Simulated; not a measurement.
# As2CO5, PBE: a self-consistent calculation at fixed positions

Program: an electronic-structure code (development build), plane waves with its own PAW datasets. The cell is a known structure type with other elements put in, at an estimated volume. It was generated, and needn't be a real material.

## Input

Lengths are in Å, energies in eV and positions fractional. Keys for the starting density, mixing and convergence are left out.

```yaml
crystal:
  lattice:
    - [0.0, 3.642646, 0.0]
    - [3.645476, 0.0, 0.0]
    - [1.822738, 1.821323, -6.449144]
  atoms:
    - { symbol: As, position: [0.0, 0.0, 0.0] }
    - { symbol: As, position: [0.68433, 0.68433, 0.63134] }
    - { symbol: C, position: [0.338, 0.338, 0.324] }
    - { symbol: O, position: [0.604, 0.104, 0.792] }
    - { symbol: O, position: [0.102, 0.602, 0.796] }
    - { symbol: O, position: [0.591, 0.305, 0.39] }
    - { symbol: O, position: [0.019, 0.305, 0.39] }
    - { symbol: O, position: [0.443, 0.443, 0.114] }
kpoints:
  mp_grid: { grid: [5, 5, 3], shift: [0.5, 0.5, 0.0] }
magnetization:
  spin_polarized: false
scf:
  occupations: { method: gaussian, width: 0.1248 }
  lower_state_search: "off"
hamiltonian:
  pseudopotentials: { kind: paw }
  xc: pbe
basis:
  ecutwfc: 420
```

## Result

- Free energy: -12787.5915 eV per cell, -1598.4489 eV per atom (its zero depends on the PAW datasets)
- Energy extrapolated to zero smearing: -12787.5738 eV per cell
- Valence electrons: 64
- k-points at the start of the run: 38
- Spin: not polarised

Electrons near each atom are the smooth valence density's integral over a sphere (radii in Å: As 1.40, C 1.06, O 0.95). The spheres may overlap, only waves up to 11 Å⁻¹ are summed, and the values aren't ionic charges.

| Atom | Electrons |
|---|---|
| As 1 | 13.46 |
| As 2 | 13.86 |
| C 3 | 7.33 |
| O 4 | 5.60 |
| O 5 | 5.59 |
| O 6 | 6.35 |
| O 7 | 6.35 |
| O 8 | 5.83 |

Long-wave Fourier components of the smooth valence density, as its integral over the cell times exp(-iG·r), in electrons:

| h k l | d, Å | Re | Im |
|---|---|---|---|
| 0 0 1 | 6.449 | 1.44 | 6.74 |
| 0 1 0 | 3.508 | -2.68 | -3.06 |
| 0 1 1 | 3.508 | -2.68 | 3.06 |
| 1 0 0 | 3.506 | 1.41 | 8.23 |
| 1 0 1 | 3.506 | 1.41 | -8.23 |
| 0 0 2 | 3.225 | 2.82 | 0.78 |
| 0 1 2 | 2.780 | 25.2 | 2.61 |
| 0 1 -1 | 2.780 | 25.2 | -2.61 |
| 1 0 2 | 2.779 | 16.6 | 7.99 |
| 1 0 -1 | 2.779 | 16.6 | -7.99 |
| 1 1 1 | 2.577 | 13.9 | 0.00 |
| 1 -1 0 | 2.577 | 13.9 | 0.00 |
| 1 1 0 | 2.393 | 3.94 | 3.81 |
| 1 1 2 | 2.393 | 3.94 | -3.81 |

This state isn't known to be the ground state.
